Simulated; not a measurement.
# CoBr2, a composed functional: a self-consistent calculation at fixed positions

Program: an electronic-structure code (development build), plane waves with its own PAW datasets. The cell is strained, with displaced atoms. It was generated, and needn't be a real material.

## Input

Lengths are in Å, energies in eV and positions fractional. Keys for the starting density, mixing and convergence are left out.

```yaml
crystal:
  lattice:
    - [1.88129, 3.2784, -0.010963]
    - [-1.888821, 3.282748, -0.014008]
    - [0.005064, -0.023977, 6.274377]
  atoms:
    - { symbol: Co, position: [0.089908, 0.946911, 0.042619] }
    - { symbol: Br, position: [0.363499, 0.339955, 0.210822] }
    - { symbol: Br, position: [0.702719, 0.609925, 0.734851] }
kpoints:
  mp_grid: { grid: [6, 6, 3], shift: [0.5, 0.0, 0.5] }
magnetization:
  spin_polarized: false
scf:
  occupations: { method: fermi_dirac }
  lower_state_search: "off"
hamiltonian:
  pseudopotentials: { kind: paw }
  xc: { exchange: r2scan, correlation: pbesol }
basis:
  ecutwfc: 500
```

## Result

- Free energy: -10733.9832 eV per cell, -3577.9944 eV per atom (its zero depends on the PAW datasets)
- Energy extrapolated to zero smearing: -10733.9061 eV per cell
- Valence electrons: 31
- k-points at the start of the run: 54
- Spin: not polarised

Electrons near each atom are the smooth valence density's integral over a sphere (radii in Å: Co 1.39, Br 1.40). The spheres may overlap, only waves up to 11 Å⁻¹ are summed, and the values aren't ionic charges.

| Atom | Electrons |
|---|---|
| Co 1 | 16.27 |
| Br 2 | 6.23 |
| Br 3 | 6.00 |

Long-wave Fourier components of the smooth valence density, as the integral over the cell of the density times exp(-iG·r), in electrons:

| h k l | d, Å | Re | Im |
|---|---|---|---|
| 0 0 1 | 6.274 | 15.8 | -3.85 |
| 1 1 0 | 3.280 | 10.5 | -2.87 |
| 0 1 0 | 3.272 | 8.00 | 3.59 |
| 1 0 0 | 3.266 | 7.87 | -6.34 |
| 0 0 2 | 3.137 | 5.25 | -8.61 |
| 1 1 -1 | 2.916 | 7.26 | 1.61 |
| 0 1 -1 | 2.908 | 13.8 | 6.98 |
| 1 0 -1 | 2.900 | 15.9 | -5.21 |
| 1 1 1 | 2.898 | 15.6 | -5.37 |
| 0 1 1 | 2.895 | 8.25 | -0.56 |
| 1 0 1 | 2.894 | 3.38 | -8.97 |
| 1 1 -2 | 2.276 | 10.6 | 3.07 |
| 0 1 -2 | 2.270 | 8.84 | 7.81 |
| 1 0 -2 | 2.265 | 12.0 | -1.14 |

This state isn't known to be the ground state. Spin polarisation was switched off, and a magnetic state may lie much lower.
